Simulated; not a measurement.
# SrAg2Cl6, PBE: a self-consistent calculation at fixed positions

Program: an electronic-structure code (development build), plane waves with its own PAW datasets. The cell is a known structure type with other elements put in, then strained and with its atoms displaced. It was generated, and needn't be a real material.

## Input

Lengths are in Å, energies in eV and positions fractional. Keys for the starting density, mixing and convergence are left out.

```yaml
crystal:
  lattice:
    - [6.59432, -0.054668, 0.088594]
    - [-3.344504, 5.936552, -0.138461]
    - [-3.237775, 1.904823, 5.346198]
  atoms:
    - { symbol: Sr, position: [0.498312, 0.486633, 0.510809] }
    - { symbol: Ag, position: [0.746882, 0.238642, 0.287439] }
    - { symbol: Ag, position: [0.259287, 0.715932, 0.683843] }
    - { symbol: Cl, position: [0.395006, 0.33156, 0.222724] }
    - { symbol: Cl, position: [0.720663, 0.858406, 0.242975] }
    - { symbol: Cl, position: [0.140783, 0.632594, 0.242232] }
    - { symbol: Cl, position: [0.599363, 0.741949, 0.724977] }
    - { symbol: Cl, position: [0.304728, 0.152594, 0.77609] }
    - { symbol: Cl, position: [0.852776, 0.375034, 0.735012] }
kpoints:
  mp_grid: { grid: [4, 3, 4], shift: [0.5, 0.5, 0.5] }
magnetization:
  spin_polarized: false
scf:
  occupations: { method: fermi_dirac }
  lower_state_search: "off"
hamiltonian:
  pseudopotentials: { kind: paw }
  xc: pbe
basis:
  ecutwfc: 420
```

## Result

- Free energy: -25203.4419 eV per cell, -2800.3824 eV per atom (its zero depends on the PAW datasets)
- Energy extrapolated to zero smearing: -25203.2468 eV per cell
- Valence electrons: 90
- k-points at the start of the run: 24
- Spin: not polarised

Electrons near each atom are the smooth valence density's integral over a sphere (radii in Å: Sr 1.40, Ag 1.40, Cl 1.28). The spheres may overlap, only waves up to 11 Å⁻¹ are summed, and the values aren't ionic charges.

| Atom | Electrons |
|---|---|
| Sr 1 | 8.97 |
| Ag 2 | 17.78 |
| Ag 3 | 18.14 |
| Cl 4 | 6.32 |
| Cl 5 | 6.18 |
| Cl 6 | 6.19 |
| Cl 7 | 6.52 |
| Cl 8 | 6.24 |
| Cl 9 | 6.28 |

Long-wave Fourier components of the smooth valence density, as its integral over the cell times exp(-iG·r), in electrons:

| h k l | d, Å | Re | Im |
|---|---|---|---|
| 0 1 0 | 5.610 | -14.1 | -0.39 |
| 0 0 1 | 5.418 | -17.0 | -0.55 |
| 1 0 0 | 5.407 | -13.9 | 0.18 |
| 1 -1 -1 | 5.391 | 3.72 | -2.94 |
| 1 -1 0 | 4.809 | -19.8 | 5.91 |
| 0 1 1 | 4.705 | -14.4 | -6.39 |
| 1 0 -1 | 4.660 | -18.3 | 2.62 |
| 1 -2 -1 | 3.404 | 15.6 | -12.0 |
| 0 1 -1 | 3.400 | 27.2 | -0.39 |
| 1 1 0 | 3.357 | 23.1 | 5.23 |
| 1 0 1 | 3.324 | 27.4 | -0.99 |
| 2 -1 -1 | 3.296 | 17.8 | -6.10 |
| 1 -1 -2 | 3.267 | 19.0 | -6.83 |
| 1 -2 0 | 2.938 | 13.9 | 0.73 |

This state isn't known to be the ground state.
